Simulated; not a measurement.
# MgAlF5N3Cl3, a composed functional: a self-consistent calculation at fixed positions

Program: an electronic-structure code (development build), plane waves with its own PAW datasets. The cell is a stack of two films. It was generated, and needn't be a real material.

## Input

Lengths are in Å, energies in eV and positions fractional. Keys for the starting density, mixing and convergence are left out.

```yaml
crystal:
  lattice:
    - [4.627548, -0.003386, 0.007768]
    - [-0.642773, 3.679942, -0.000624]
    - [0.02891, 0.002085, 17.24075]
  atoms:
    - { symbol: Mg, position: [0.411936, 0.63756, 0.1842] }
    - { symbol: Al, position: [0.765029, 0.370817, 0.02301] }
    - { symbol: F, position: [0.084093, 0.506611, 0.102477] }
    - { symbol: F, position: [0.688959, 0.810371, 0.260252] }
    - { symbol: F, position: [0.777131, 0.842018, 0.038446] }
    - { symbol: F, position: [0.550845, 0.218489, 0.117004] }
    - { symbol: F, position: [0.208969, 0.081586, 0.242008] }
    - { symbol: "N", position: [0.4531, 0.881761, 0.483353] }
    - { symbol: "N", position: [0.451809, 0.87731, 0.695641] }
    - { symbol: "N", position: [0.460283, 0.882952, 0.909026] }
    - { symbol: Cl, position: [0.957231, 0.332697, 0.368399] }
    - { symbol: Cl, position: [0.946592, 0.342294, 0.590715] }
    - { symbol: Cl, position: [0.977732, 0.353467, 0.800314] }
kpoints:
  mp_grid: { grid: [4, 5, 1], shift: [0.0, 0.5, 0.0] }
magnetization:
  spin_polarized: false
scf:
  occupations: { method: fermi_dirac, width: 0.0113 }
  lower_state_search: "off"
hamiltonian:
  pseudopotentials: { kind: paw }
  xc: { exchange: rpbe, correlation: lda }
basis:
  ecutwfc: 420
```

## Result

- Free energy: -11055.0050 eV per cell, -850.3850 eV per atom (its zero depends on the PAW datasets)
- Energy extrapolated to zero smearing: -11054.9978 eV per cell
- Valence electrons: 84
- k-points at the start of the run: 11
- Spin: not polarised

Electrons near each atom are the smooth valence density's integral over a sphere (radii in Å: Mg 1.40, Al 1.40, F 0.96, N 1.02, Cl 1.28). The spheres may overlap, only waves up to 11 Å⁻¹ are summed, and the values aren't ionic charges.

| Atom | Electrons |
|---|---|
| Mg 1 | 9.16 |
| Al 2 | 2.50 |
| F 3 | 6.74 |
| F 4 | 6.62 |
| F 5 | 6.79 |
| F 6 | 6.76 |
| F 7 | 6.58 |
| N 8 | 3.93 |
| N 9 | 3.94 |
| N 10 | 4.08 |
| Cl 11 | 5.77 |
| Cl 12 | 5.85 |
| Cl 13 | 5.88 |

Long-wave Fourier components of the smooth valence density, as its integral over the cell times exp(-iG·r), in electrons:

| h k l | d, Å | Re | Im |
|---|---|---|---|
| 0 0 1 | 17.241 | 13.3 | -21.9 |
| 0 0 2 | 8.620 | -9.43 | -17.1 |
| 0 0 3 | 5.747 | -8.34 | -1.13 |
| 1 0 0 | 4.558 | -3.87 | 2.01 |
| 1 0 1 | 4.410 | -7.56 | 8.13 |
| 1 0 -1 | 4.403 | -3.33 | -3.78 |
| 0 0 4 | 4.310 | -0.53 | -3.73 |
| 1 0 2 | 4.035 | 0.34 | 13.7 |
| 1 0 -2 | 4.024 | 4.70 | 2.13 |
| 0 1 0 | 3.679 | 1.42 | 3.87 |
| 0 1 1 | 3.599 | 2.67 | 5.87 |
| 0 1 -1 | 3.598 | -5.80 | 4.73 |
| 1 0 3 | 3.577 | 12.7 | 5.78 |
| 1 0 -3 | 3.565 | 4.70 | 16.8 |

This state isn't known to be the ground state.
